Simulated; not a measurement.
# AuMn, r2SCAN: a self-consistent calculation at fixed positions

Program: an electronic-structure code (development build), plane waves with its own PAW datasets. The cell is a known structure type with other elements put in, at an estimated volume. It was generated, and needn't be a real material.

## Input

Lengths are in Å, energies in eV and positions fractional. Keys for the starting density, mixing and convergence are left out.

```yaml
crystal:
  lattice:
    - [3.11929162, 0.0, 0.0]
    - [0.0, 3.11929162, 0.0]
    - [0.0, 0.0, 3.11929162]
  atoms:
    - { symbol: Au, position: [0.5, 0.5, 0.5] }
    - { symbol: Mn, position: [0.0, 0.0, 0.0] }
kpoints:
  mp_grid: { grid: [6, 6, 6], shift: [0.5, 0.5, 0.5] }
magnetization:
  spin_polarized: false
scf:
  occupations: { method: cold, width: 0.0103 }
  lower_state_search: "off"
hamiltonian:
  pseudopotentials: { kind: paw }
  xc: r2scan
basis:
  ecutwfc: 500
```

## Result

- Free energy: -17065.4809 eV per cell, -8532.7405 eV per atom (its zero depends on the PAW datasets)
- Energy extrapolated to zero smearing: -17065.4809 eV per cell
- Valence electrons: 34
- k-points at the start of the run: 10
- Spin: not polarised

Electrons near each atom are the smooth valence density's integral over a sphere (radii in Å: Au 1.40, Mn 1.40). The spheres may overlap, only waves up to 11 Å⁻¹ are summed, and the values aren't ionic charges.

| Atom | Electrons |
|---|---|
| Au 1 | 18.01 |
| Mn 2 | 14.38 |

Long-wave Fourier components of the smooth valence density, as its integral over the cell times exp(-iG·r), in electrons:

| h k l | d, Å | Re | Im |
|---|---|---|---|
| 0 0 1 | 3.119 | -1.49 | 0.00 |
| 0 1 0 | 3.119 | -1.49 | 0.00 |
| 1 0 0 | 3.119 | -1.49 | 0.00 |
| 0 1 1 | 2.206 | 16.4 | 0.00 |
| 0 1 -1 | 2.206 | 16.4 | 0.00 |
| 1 0 1 | 2.206 | 16.4 | 0.00 |
| 1 0 -1 | 2.206 | 16.4 | 0.00 |
| 1 1 0 | 2.206 | 16.4 | 0.00 |
| 1 -1 0 | 2.206 | 16.4 | 0.00 |
| 1 1 1 | 1.801 | 0.88 | 0.00 |
| 1 1 -1 | 1.801 | 0.88 | 0.00 |
| 1 -1 1 | 1.801 | 0.88 | 0.00 |
| 1 -1 -1 | 1.801 | 0.88 | 0.00 |
| 0 0 2 | 1.560 | 9.78 | 0.00 |

This state isn't known to be the ground state.
